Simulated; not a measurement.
# Ta4Li4Se8, PBE: a self-consistent calculation at fixed positions

Program: an electronic-structure code (development build), plane waves with its own PAW datasets. The cell is a known structure type with other elements put in, at an estimated volume. It was generated, and needn't be a real material.

## Input

Lengths are in Å, energies in eV and positions fractional. Keys for the starting density, mixing and convergence are left out.

```yaml
crystal:
  lattice:
    - [3.942409, 5.788744, 0.0]
    - [-3.350222, 5.788744, 0.0]
    - [0.106242, 0.246272, 6.540378]
  atoms:
    - { symbol: Ta, position: [0.506, 0.2282, 0.5138] }
    - { symbol: Ta, position: [0.494, 0.7718, 0.4862] }
    - { symbol: Li, position: [0.03, 0.7181, 0.013] }
    - { symbol: Li, position: [0.97, 0.2819, 0.987] }
    - { symbol: Ta, position: [0.9187, 0.8064, 0.4977] }
    - { symbol: Ta, position: [0.0813, 0.1936, 0.5023] }
    - { symbol: Se, position: [0.1033, 0.4336, 0.7569] }
    - { symbol: Se, position: [0.8967, 0.5664, 0.2431] }
    - { symbol: Se, position: [0.6638, 0.899, 0.7863] }
    - { symbol: Se, position: [0.3362, 0.101, 0.2137] }
    - { symbol: Se, position: [0.1349, 0.8809, 0.771] }
    - { symbol: Se, position: [0.8651, 0.1191, 0.229] }
    - { symbol: Se, position: [0.6979, 0.3757, 0.7441] }
    - { symbol: Se, position: [0.3021, 0.6243, 0.2559] }
    - { symbol: Li, position: [0.537, 0.1986, 0.009] }
    - { symbol: Li, position: [0.463, 0.8014, 0.991] }
kpoints:
  mp_grid: { grid: [3, 3, 3], shift: [0.5, 0.0, 0.0] }
magnetization:
  spin_polarized: false
scf:
  occupations: { method: fermi_dirac }
  lower_state_search: "off"
hamiltonian:
  pseudopotentials: { kind: paw }
  xc: pbe
basis:
  ecutwfc: 420
```

## Result

- Free energy: -84309.7974 eV per cell, -5269.3623 eV per atom (its zero depends on the PAW datasets)
- Energy extrapolated to zero smearing: -84309.7010 eV per cell
- Valence electrons: 192
- k-points at the start of the run: 14
- Spin: not polarised

Electrons near each atom are the smooth valence density's integral over a sphere (radii in Å: Ta 1.40, Li 1.40, Se 1.40). The spheres may overlap, only waves up to 11 Å⁻¹ are summed, and the values aren't ionic charges.

| Atom | Electrons |
|---|---|
| Ta 1 | 11.09 |
| Ta 2 | 11.09 |
| Li 3 | 3.57 |
| Li 4 | 3.57 |
| Ta 5 | 11.38 |
| Ta 6 | 11.38 |
| Se 7 | 15.33 |
| Se 8 | 15.33 |
| Se 9 | 15.41 |
| Se 10 | 15.41 |
| Se 11 | 15.29 |
| Se 12 | 15.29 |
| Se 13 | 15.21 |
| Se 14 | 15.21 |
| Li 15 | 3.21 |
| Li 16 | 3.21 |

Long-wave Fourier components of the smooth valence density, as its integral over the cell times exp(-iG·r), in electrons:

| h k l | d, Å | Re | Im |
|---|---|---|---|
| 0 0 1 | 6.540 | -23.0 | 0.00 |
| 1 0 0 | 6.308 | 15.3 | 0.00 |
| 0 1 0 | 6.027 | 8.56 | 0.00 |
| 1 1 0 | 5.785 | -6.13 | 0.00 |
| 1 0 1 | 4.617 | -8.70 | 0.00 |
| 1 0 -1 | 4.468 | 14.2 | 0.00 |
| 0 1 1 | 4.449 | -3.29 | 0.00 |
| 1 1 1 | 4.416 | -1.95 | 0.00 |
| 0 1 -1 | 4.415 | 0.22 | 0.00 |
| 1 1 -1 | 4.254 | 2.42 | 0.00 |
| 1 -1 0 | 3.641 | -15.3 | 0.00 |
| 2 1 0 | 3.482 | -2.93 | 0.00 |
| 1 2 0 | 3.339 | -3.88 | 0.00 |
| 0 0 2 | 3.270 | -52.6 | 0.00 |

This state isn't known to be the ground state.
